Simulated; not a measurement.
# Ba2CuBrO2, r2SCAN: a self-consistent calculation at fixed positions

Program: an electronic-structure code (development build), plane waves with its own PAW datasets. The cell is strained, with displaced atoms. It was generated, and needn't be a real material.

## Input

Lengths are in Å, energies in eV and positions fractional. Keys for the starting density, mixing and convergence are left out.

```yaml
crystal:
  lattice:
    - [4.359955, -0.008226, -0.083852]
    - [-2.187101, 3.760669, 0.094725]
    - [-2.374415, 1.395943, 9.847368]
  atoms:
    - { symbol: Ba, position: [0.730162, 0.259371, 0.238399] }
    - { symbol: Ba, position: [0.304551, 0.737339, 0.790353] }
    - { symbol: Cu, position: [0.482792, 0.524486, 0.5193] }
    - { symbol: Br, position: [0.010137, 0.965375, 0.999546] }
    - { symbol: O, position: [0.450105, 0.575903, 0.303485] }
    - { symbol: O, position: [0.620605, 0.483185, 0.677592] }
kpoints:
  mp_grid: { grid: [5, 5, 2], shift: [0.0, 0.5, 0.0] }
magnetization:
  spin_polarized: false
scf:
  occupations: { method: fermi_dirac, width: 0.0107 }
  lower_state_search: "off"
hamiltonian:
  pseudopotentials: { kind: paw }
  xc: r2scan
basis:
  ecutwfc: 500
```

## Result

- Free energy: -22496.9324 eV per cell, -3749.4887 eV per atom (its zero depends on the PAW datasets)
- Energy extrapolated to zero smearing: -22496.9324 eV per cell
- Valence electrons: 58
- k-points at the start of the run: 26
- Spin: not polarised

Electrons near each atom are the smooth valence density's integral over a sphere (radii in Å: Ba 1.40, Cu 1.40, Br 1.40, O 0.95). The spheres may overlap, only waves up to 11 Å⁻¹ are summed, and the values aren't ionic charges.

| Atom | Electrons |
|---|---|
| Ba 1 | 7.40 |
| Ba 2 | 7.36 |
| Cu 3 | 19.50 |
| Br 4 | 6.18 |
| O 5 | 5.60 |
| O 6 | 5.83 |

Long-wave Fourier components of the smooth valence density, as its integral over the cell times exp(-iG·r), in electrons:

| h k l | d, Å | Re | Im |
|---|---|---|---|
| 0 0 1 | 9.779 | -13.6 | 1.65 |
| 0 0 2 | 4.890 | 1.92 | -2.84 |
| 1 -1 -1 | 3.766 | -19.2 | -6.19 |
| 1 0 0 | 3.725 | -22.5 | 0.24 |
| 0 1 0 | 3.712 | -22.0 | 5.11 |
| 1 0 -1 | 3.663 | 17.7 | 1.18 |
| 0 1 1 | 3.663 | 16.1 | -3.42 |
| 1 -1 0 | 3.614 | 17.0 | 3.80 |
| 1 -1 -2 | 3.423 | 25.8 | 6.77 |
| 1 0 1 | 3.323 | 24.6 | -1.62 |
| 0 1 -1 | 3.305 | 27.3 | 0.75 |
| 0 0 3 | 3.260 | -5.61 | 8.11 |
| 0 1 2 | 3.204 | -8.01 | 6.54 |
| 1 0 -2 | 3.197 | -9.22 | -6.21 |

This state isn't known to be the ground state.
